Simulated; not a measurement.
# Cu5Hg7Mn2, a composed functional: a self-consistent calculation at fixed positions

Program: an electronic-structure code (development build), plane waves with its own PAW datasets. The cell is a stack of two films. It was generated, and needn't be a real material.

## Input

Lengths are in Å, energies in eV and positions fractional. Keys for the starting density, mixing and convergence are left out.

```yaml
crystal:
  lattice:
    - [3.316097, -0.078061, -0.039912]
    - [-0.078061, 3.32146, -0.028481]
    - [-0.289562, -0.206628, 23.673251]
  atoms:
    - { symbol: Cu, position: [0.425789, 0.27614, 0.098488] }
    - { symbol: Cu, position: [0.450819, 0.264409, 0.238772] }
    - { symbol: Cu, position: [0.4238, 0.272993, 0.381008] }
    - { symbol: Cu, position: [0.427414, 0.255149, 0.513544] }
    - { symbol: Cu, position: [0.415822, 0.282111, 0.651822] }
    - { symbol: Hg, position: [0.923491, 0.780034, 0.036968] }
    - { symbol: Hg, position: [0.91804, 0.753543, 0.169507] }
    - { symbol: Hg, position: [0.917852, 0.773947, 0.307846] }
    - { symbol: Hg, position: [0.931705, 0.787012, 0.444955] }
    - { symbol: Hg, position: [0.924525, 0.779811, 0.576422] }
    - { symbol: Hg, position: [0.080163, 0.989067, 0.804708] }
    - { symbol: Hg, position: [0.094626, 0.974626, 0.949506] }
    - { symbol: Mn, position: [0.577604, 0.457164, 0.739381] }
    - { symbol: Mn, position: [0.555697, 0.467383, 0.876899] }
kpoints:
  mp_grid: { grid: [5, 5, 1], shift: [0.5, 0.0, 0.5] }
magnetization:
  spin_polarized: false
scf:
  occupations: { method: cold, width: 0.2642 }
  lower_state_search: "off"
hamiltonian:
  pseudopotentials: { kind: paw }
  xc:
    exchange: { pbe: { weight: 1.0, kappa: 0.758, mu: 0.1779 } }
    correlation: pbe
basis:
  ecutwfc: 420
```

## Result

- Free energy: -136998.9865 eV per cell, -9785.6419 eV per atom (its zero depends on the PAW datasets)
- Energy extrapolated to zero smearing: -136998.9707 eV per cell
- Valence electrons: 265
- k-points at the start of the run: 13
- Spin: not polarised

Electrons near each atom are the smooth valence density's integral over a sphere (radii in Å: Cu 1.40, Hg 1.40, Mn 1.40). The spheres may overlap, only waves up to 11 Å⁻¹ are summed, and the values aren't ionic charges.

| Atom | Electrons |
|---|---|
| Cu 1 | 18.34 |
| Cu 2 | 18.25 |
| Cu 3 | 18.28 |
| Cu 4 | 18.34 |
| Cu 5 | 18.31 |
| Hg 6 | 18.91 |
| Hg 7 | 18.55 |
| Hg 8 | 18.54 |
| Hg 9 | 18.60 |
| Hg 10 | 18.56 |
| Hg 11 | 18.65 |
| Hg 12 | 18.88 |
| Mn 13 | 14.21 |
| Mn 14 | 14.09 |

Long-wave Fourier components of the smooth valence density, as its integral over the cell times exp(-iG·r), in electrons:

| h k l | d, Å | Re | Im |
|---|---|---|---|
| 0 0 1 | 23.665 | -6.11 | -13.5 |
| 0 0 2 | 11.833 | 6.28 | -1.72 |
| 0 0 3 | 7.888 | -9.36 | -2.14 |
| 0 0 4 | 5.916 | -1.20 | -9.34 |
| 0 0 5 | 4.733 | 3.40 | -2.33 |
| 0 0 6 | 3.944 | -9.31 | 3.09 |
| 0 0 7 | 3.381 | -16.7 | 8.59 |
| 0 1 0 | 3.318 | 6.37 | -10.8 |
| 1 0 0 | 3.313 | -5.59 | -6.66 |
| 0 1 -1 | 3.294 | 0.68 | 15.0 |
| 1 0 -1 | 3.292 | 11.0 | 4.68 |
| 0 1 1 | 3.278 | 16.4 | 10.8 |
| 1 0 1 | 3.269 | 24.3 | -5.60 |
| 1 0 -2 | 3.211 | 18.2 | -14.8 |

This state isn't known to be the ground state.
